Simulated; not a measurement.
# Sb7Bi, a composed functional: a self-consistent calculation at fixed positions

Program: an electronic-structure code (development build), plane waves with its own PAW datasets. The cell is a crystal's, with a point defect. It was generated, and needn't be a real material.

## Input

Lengths are in Å, energies in eV and positions fractional. Keys for the starting density, mixing and convergence are left out.

```yaml
crystal:
  lattice:
    - [7.861306, -0.027502, -0.022355]
    - [1.987139, -6.288606, -0.017033]
    - [0.014794, -0.00955, -5.353208]
  atoms:
    - { symbol: Sb, position: [0.049448, 0.807242, 0.915937] }
    - { symbol: Sb, position: [0.545441, 0.803556, 0.906729] }
    - { symbol: Sb, position: [0.192715, 0.203538, 0.42434] }
    - { symbol: Sb, position: [0.694849, 0.200468, 0.410333] }
    - { symbol: Bi, position: [0.452215, 0.195688, 0.101529] }
    - { symbol: Sb, position: [0.950598, 0.191819, 0.080337] }
    - { symbol: Sb, position: [0.304649, 0.80572, 0.589385] }
    - { symbol: Sb, position: [0.793895, 0.796434, 0.582989] }
kpoints:
  mp_grid: { grid: [2, 2, 2], shift: [0, 0, 0] }
magnetization:
  spin_polarized: false
scf:
  occupations: { method: fermi_dirac }
hamiltonian:
  pseudopotentials: { kind: paw }
  xc:
    exchange: hjs_pbesol
    correlation: pbesol
    exx: { coeff: 0.163, omega: 0.166 }
basis:
  ecutwfc: 420
```

## Result

The hybrid ran on the mesh above. Its free energy and density were then corrected to a 3×3×4 mesh, by adding the change that a PBEsol run showed between the two meshes.

- Free energy: -57236.7598 eV per cell, -7154.5950 eV per atom (its zero depends on the PAW datasets)
- Valence electrons: 120
- k-points at the start of the run: 8
- Spin: not polarised

Electrons near each atom are the smooth valence density's integral over a sphere (radii in Å: Sb 1.40, Bi 1.40). The spheres may overlap, only waves up to 11 Å⁻¹ are summed, and the values aren't ionic charges.

| Atom | Electrons |
|---|---|
| Sb 1 | 13.30 |
| Sb 2 | 13.38 |
| Sb 3 | 13.29 |
| Sb 4 | 13.35 |
| Bi 5 | 13.16 |
| Sb 6 | 13.31 |
| Sb 7 | 13.34 |
| Sb 8 | 13.26 |

Long-wave Fourier components of the smooth valence density, as its integral over the cell times exp(-iG·r), in electrons:

| h k l | d, Å | Re | Im |
|---|---|---|---|
| 1 0 0 | 7.488 | -0.61 | 0.22 |
| 0 1 0 | 6.282 | 33.4 | 0.20 |
| 1 1 0 | 5.752 | 0.08 | -1.64 |
| 0 0 1 | 5.353 | -1.22 | 0.46 |
| 1 0 1 | 4.364 | 2.55 | 0.19 |
| 1 0 -1 | 4.346 | 0.87 | 0.09 |
| 1 -1 0 | 4.221 | 0.10 | 1.08 |
| 0 1 1 | 4.082 | -41.5 | 1.40 |
| 0 1 -1 | 4.067 | 43.4 | 0.74 |
| 1 1 1 | 3.932 | 5.47 | -0.33 |
| 1 1 -1 | 3.906 | 0.18 | 0.68 |
| 2 1 0 | 3.759 | -0.97 | -0.32 |
| 2 0 0 | 3.744 | 0.94 | -1.65 |
| 1 -1 -1 | 3.314 | 0.55 | 0.39 |

This state isn't known to be the ground state.
